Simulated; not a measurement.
# AuCa3, PBE: a self-consistent calculation at fixed positions

Program: an electronic-structure code (development build), plane waves with its own PAW datasets. The cell is a known structure type with other elements put in, at an estimated volume. It was generated, and needn't be a real material.

## Input

Lengths are in Å, energies in eV and positions fractional. Keys for the starting density, mixing and convergence are left out.

```yaml
crystal:
  lattice:
    - [5.179548, 0.0, 0.0]
    - [0.0, 5.179548, 0.0]
    - [0.0, 0.0, 4.521611]
  atoms:
    - { symbol: Au, position: [0.0, 0.0, 0.0] }
    - { symbol: Ca, position: [0.5, 0.5, 0.0] }
    - { symbol: Ca, position: [0.0, 0.5, 0.5] }
    - { symbol: Ca, position: [0.5, 0.0, 0.5] }
kpoints:
  mp_grid: { grid: [4, 4, 4], shift: [0.0, 0.0, 0.0] }
magnetization:
  spin_polarized: false
scf:
  occupations: { method: methfessel_paxton, width: 0.0504 }
  lower_state_search: "off"
hamiltonian:
  pseudopotentials: { kind: paw }
  xc: pbe
basis:
  ecutwfc: 420
```

## Result

- Free energy: -18600.9497 eV per cell, -4650.2374 eV per atom (its zero depends on the PAW datasets)
- Energy extrapolated to zero smearing: -18600.9496 eV per cell
- Valence electrons: 49
- k-points at the start of the run: 18
- Spin: not polarised

Electrons near each atom are the smooth valence density's integral over a sphere (radii in Å: Au 1.40, Ca 1.40). The spheres may overlap, only waves up to 11 Å⁻¹ are summed, and the values aren't ionic charges.

| Atom | Electrons |
|---|---|
| Au 1 | 17.70 |
| Ca 2 | 8.44 |
| Ca 3 | 8.41 |
| Ca 4 | 8.41 |

Long-wave Fourier components of the smooth valence density, as its integral over the cell times exp(-iG·r), in electrons:

| h k l | d, Å | Re | Im |
|---|---|---|---|
| 0 1 0 | 5.179 | 8.23 | 0.00 |
| 1 0 0 | 5.179 | 8.23 | 0.00 |
| 0 0 1 | 4.522 | 7.92 | 0.00 |
| 1 1 0 | 3.663 | 7.25 | 0.00 |
| 1 -1 0 | 3.663 | 7.25 | 0.00 |
| 0 1 1 | 3.406 | 6.96 | 0.00 |
| 0 1 -1 | 3.406 | 6.96 | 0.00 |
| 1 0 1 | 3.406 | 6.96 | 0.00 |
| 1 0 -1 | 3.406 | 6.96 | 0.00 |
| 1 1 1 | 2.846 | 27.0 | 0.00 |
| 1 1 -1 | 2.846 | 27.0 | 0.00 |
| 1 -1 1 | 2.846 | 27.0 | 0.00 |
| 1 -1 -1 | 2.846 | 27.0 | 0.00 |
| 0 2 0 | 2.590 | 24.8 | 0.00 |

This state isn't known to be the ground state.
